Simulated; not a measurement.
# Rh4Ge4, revPBE: a self-consistent calculation at fixed positions

Program: an electronic-structure code (development build), plane waves with its own PAW datasets. The cell is a known structure type with other elements put in, at an estimated volume. It was generated, and needn't be a real material.

## Input

Lengths are in Å, energies in eV and positions fractional. Keys for the starting density, mixing and convergence are left out.

```yaml
crystal:
  lattice:
    - [6.15207, 0.0, 0.0]
    - [0.0, 5.495823, 0.0]
    - [0.0, 0.0, 3.418361]
  atoms:
    - { symbol: Rh, position: [0.192, 0.01, 0.25] }
    - { symbol: Rh, position: [0.808, 0.99, 0.75] }
    - { symbol: Rh, position: [0.692, 0.49, 0.75] }
    - { symbol: Rh, position: [0.308, 0.51, 0.25] }
    - { symbol: Ge, position: [0.59, 0.185, 0.25] }
    - { symbol: Ge, position: [0.41, 0.815, 0.75] }
    - { symbol: Ge, position: [0.09, 0.315, 0.75] }
    - { symbol: Ge, position: [0.91, 0.685, 0.25] }
kpoints:
  mp_grid: { grid: [3, 4, 5], shift: [0.0, 0.5, 0.5] }
magnetization:
  spin_polarized: false
scf:
  occupations: { method: fermi_dirac }
  lower_state_search: "off"
hamiltonian:
  pseudopotentials: { kind: paw }
  xc: revpbe
basis:
  ecutwfc: 420
```

## Result

- Free energy: -42832.6290 eV per cell, -5354.0786 eV per atom (its zero depends on the PAW datasets)
- Energy extrapolated to zero smearing: -42832.5707 eV per cell
- Valence electrons: 124
- k-points at the start of the run: 12
- Spin: not polarised

Electrons near each atom are the smooth valence density's integral over a sphere (radii in Å: Rh 1.40, Ge 1.40). The spheres may overlap, only waves up to 11 Å⁻¹ are summed, and the values aren't ionic charges.

| Atom | Electrons |
|---|---|
| Rh 1 | 16.67 |
| Rh 2 | 16.67 |
| Rh 3 | 16.67 |
| Rh 4 | 16.67 |
| Ge 5 | 13.38 |
| Ge 6 | 13.38 |
| Ge 7 | 13.38 |
| Ge 8 | 13.38 |

Long-wave Fourier components of the smooth valence density, as its integral over the cell times exp(-iG·r), in electrons:

| h k l | d, Å | Re | Im |
|---|---|---|---|
| 1 1 0 | 4.099 | 3.67 | 0.00 |
| 1 -1 0 | 4.099 | 3.67 | 0.00 |
| 2 0 0 | 3.076 | -16.1 | 0.00 |
| 1 0 1 | 2.988 | -19.3 | 0.00 |
| 1 0 -1 | 2.988 | 19.3 | 0.00 |
| 0 2 0 | 2.748 | 14.3 | 0.00 |
| 2 1 0 | 2.684 | -31.5 | 0.00 |
| 2 -1 0 | 2.684 | 31.5 | 0.00 |
| 1 1 1 | 2.625 | 26.7 | 0.00 |
| 1 1 -1 | 2.625 | -26.7 | 0.00 |
| 1 -1 1 | 2.625 | -26.7 | 0.00 |
| 1 -1 -1 | 2.625 | 26.7 | 0.00 |
| 1 2 0 | 2.509 | 9.28 | 0.00 |
| 1 -2 0 | 2.509 | -9.28 | 0.00 |

This state isn't known to be the ground state.
